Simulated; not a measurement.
# Ge6Ru6Mg, r2SCAN: a self-consistent calculation at fixed positions

Program: an electronic-structure code (development build), plane waves with its own PAW datasets. The cell is a known structure type with other elements put in, at an estimated volume. It was generated, and needn't be a real material.

## Input

Lengths are in Å, energies in eV and positions fractional. Keys for the starting density, mixing and convergence are left out.

```yaml
crystal:
  lattice:
    - [5.16187, 0.0, 0.0]
    - [-2.580935, 4.470312, 0.0]
    - [0.0, 0.0, 7.883535]
  atoms:
    - { symbol: Ge, position: [0.3333, 0.6667, 0.0] }
    - { symbol: Ge, position: [0.6666, 0.3333, 0.0] }
    - { symbol: Ru, position: [0.0, 0.5, 0.24961] }
    - { symbol: Ru, position: [0.5, 0.0, 0.24961] }
    - { symbol: Ru, position: [0.5, 0.5, 0.24961] }
    - { symbol: Ru, position: [0.5, 0.0, 0.75039] }
    - { symbol: Ru, position: [0.0, 0.5, 0.75039] }
    - { symbol: Ru, position: [0.5, 0.5, 0.75039] }
    - { symbol: Ge, position: [0.0, 0.0, 0.33851] }
    - { symbol: Ge, position: [0.0, 0.0, 0.66149] }
    - { symbol: Mg, position: [0.0, 0.0, 0.0] }
    - { symbol: Ge, position: [0.3333, 0.6667, 0.5] }
    - { symbol: Ge, position: [0.6666, 0.3333, 0.5] }
kpoints:
  mp_grid: { grid: [4, 4, 3], shift: [0.0, 0.0, 0.5] }
magnetization:
  spin_polarized: false
scf:
  occupations: { method: fermi_dirac }
  lower_state_search: "off"
hamiltonian:
  pseudopotentials: { kind: paw }
  xc: r2scan
basis:
  ecutwfc: 500
```

## Result

- Free energy: -63087.9222 eV per cell, -4852.9171 eV per atom (its zero depends on the PAW datasets)
- Energy extrapolated to zero smearing: -63087.7500 eV per cell
- Valence electrons: 190
- k-points at the start of the run: 14
- Spin: not polarised

Electrons near each atom are the smooth valence density's integral over a sphere (radii in Å: Ge 1.40, Ru 1.40, Mg 1.40). The spheres may overlap, only waves up to 11 Å⁻¹ are summed, and the values aren't ionic charges.

| Atom | Electrons |
|---|---|
| Ge 1 | 13.63 |
| Ge 2 | 13.63 |
| Ru 3 | 15.76 |
| Ru 4 | 15.76 |
| Ru 5 | 15.76 |
| Ru 6 | 15.76 |
| Ru 7 | 15.76 |
| Ru 8 | 15.76 |
| Ge 9 | 13.19 |
| Ge 10 | 13.19 |
| Mg 11 | 8.95 |
| Ge 12 | 13.56 |
| Ge 13 | 13.56 |

Long-wave Fourier components of the smooth valence density, as its integral over the cell times exp(-iG·r), in electrons:

| h k l | d, Å | Re | Im |
|---|---|---|---|
| 0 0 1 | 7.883 | -4.32 | 0.00 |
| 0 1 0 | 4.470 | -17.0 | 0.00 |
| 1 0 0 | 4.470 | -17.1 | -0.01 |
| 1 -1 0 | 4.470 | -17.1 | -0.01 |
| 0 0 2 | 3.942 | -28.8 | 0.00 |
| 0 1 1 | 3.889 | -3.87 | 0.00 |
| 0 1 -1 | 3.889 | -3.87 | 0.00 |
| 1 0 1 | 3.889 | -3.87 | 0.00 |
| 1 0 -1 | 3.889 | -3.87 | 0.00 |
| 1 -1 1 | 3.889 | -3.87 | 0.00 |
| 1 -1 -1 | 3.889 | -3.87 | 0.00 |
| 0 1 2 | 2.957 | -1.54 | 0.00 |
| 0 1 -2 | 2.957 | -1.54 | 0.00 |
| 1 0 2 | 2.957 | -1.55 | -0.01 |

This state isn't known to be the ground state.
